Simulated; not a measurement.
# Eu2Os3B5, r2SCAN: a self-consistent calculation at fixed positions

Program: an electronic-structure code (development build), plane waves with its own PAW datasets. The cell matches entry 1511542 of the Crystallography Open Database, at 1.003 times its volume per atom.

## Input

Lengths are in Å, energies in eV and positions fractional. Keys for the starting density, mixing and convergence are left out.

```yaml
crystal:
  lattice:
    - [0.0, 4.075419, 0.0]
    - [0.647572, -2.03771, 5.317837]
    - [6.637197, -2.03771, 0.0]
  atoms:
    - { symbol: Eu, position: [0.0527, 0.4389, 0.2321] }
    - { symbol: Eu, position: [0.3817, 0.5611, 0.7679] }
    - { symbol: Os, position: [0.868, 0.8641, 0.4043] }
    - { symbol: Os, position: [0.5996, 0.1359, 0.5957] }
    - { symbol: B, position: [0.474, 0.065, 0.879] }
    - { symbol: B, position: [0.53, 0.935, 0.121] }
    - { symbol: Os, position: [0.0, 0.0, 0.0] }
    - { symbol: B, position: [0.733, 0.5, 0.5] }
    - { symbol: B, position: [0.358, 0.977, 0.313] }
    - { symbol: B, position: [0.068, 0.023, 0.687] }
kpoints:
  mp_grid: { grid: [5, 4, 3], shift: [0.5, 0.0, 0.0] }
magnetization:
  spin_polarized: false
scf:
  occupations: { method: gaussian, width: 0.1952 }
  lower_state_search: standard
hamiltonian:
  pseudopotentials: { kind: paw }
  xc: r2scan
basis:
  ecutwfc: 500
```

## Result

- Free energy: -52526.4406 eV per cell, -5252.6441 eV per atom (its zero depends on the PAW datasets)
- Energy extrapolated to zero smearing: -52526.3664 eV per cell
- Valence electrons: 97
- k-points at the start of the run: 31
- Spin: not polarised

Electrons near each atom are the smooth valence density's integral over a sphere (radii in Å: Eu 1.40, Os 1.40, B 1.15). The spheres may overlap, only waves up to 11 Å⁻¹ are summed, and the values aren't ionic charges.

| Atom | Electrons |
|---|---|
| Eu 1 | 14.74 |
| Eu 2 | 14.74 |
| Os 3 | 15.39 |
| Os 4 | 15.39 |
| B 5 | 3.41 |
| B 6 | 3.41 |
| Os 7 | 15.21 |
| B 8 | 3.25 |
| B 9 | 3.22 |
| B 10 | 3.22 |

Long-wave Fourier components of the smooth valence density, as its integral over the cell times exp(-iG·r), in electrons:

| h k l | d, Å | Re | Im |
|---|---|---|---|
| 0 0 1 | 6.588 | -6.80 | 0.00 |
| 0 1 0 | 5.318 | 11.8 | 0.00 |
| 0 1 1 | 4.407 | 2.63 | 0.00 |
| 0 1 -1 | 3.913 | -2.69 | 0.00 |
| 1 -1 -1 | 3.699 | 8.65 | 2.88 |
| 1 0 0 | 3.699 | 8.65 | 2.88 |
| 1 -1 0 | 3.615 | 5.11 | 11.2 |
| 1 0 -1 | 3.615 | 5.11 | 11.2 |
| 0 0 2 | 3.294 | -3.59 | 0.00 |
| 0 1 2 | 2.966 | 13.9 | 0.00 |
| 1 -1 -2 | 2.940 | 12.1 | -32.9 |
| 1 0 1 | 2.940 | 12.1 | -32.9 |
| 1 -1 1 | 2.817 | 5.51 | 8.29 |
| 1 0 -2 | 2.817 | 5.52 | 8.29 |

This state isn't known to be the ground state.
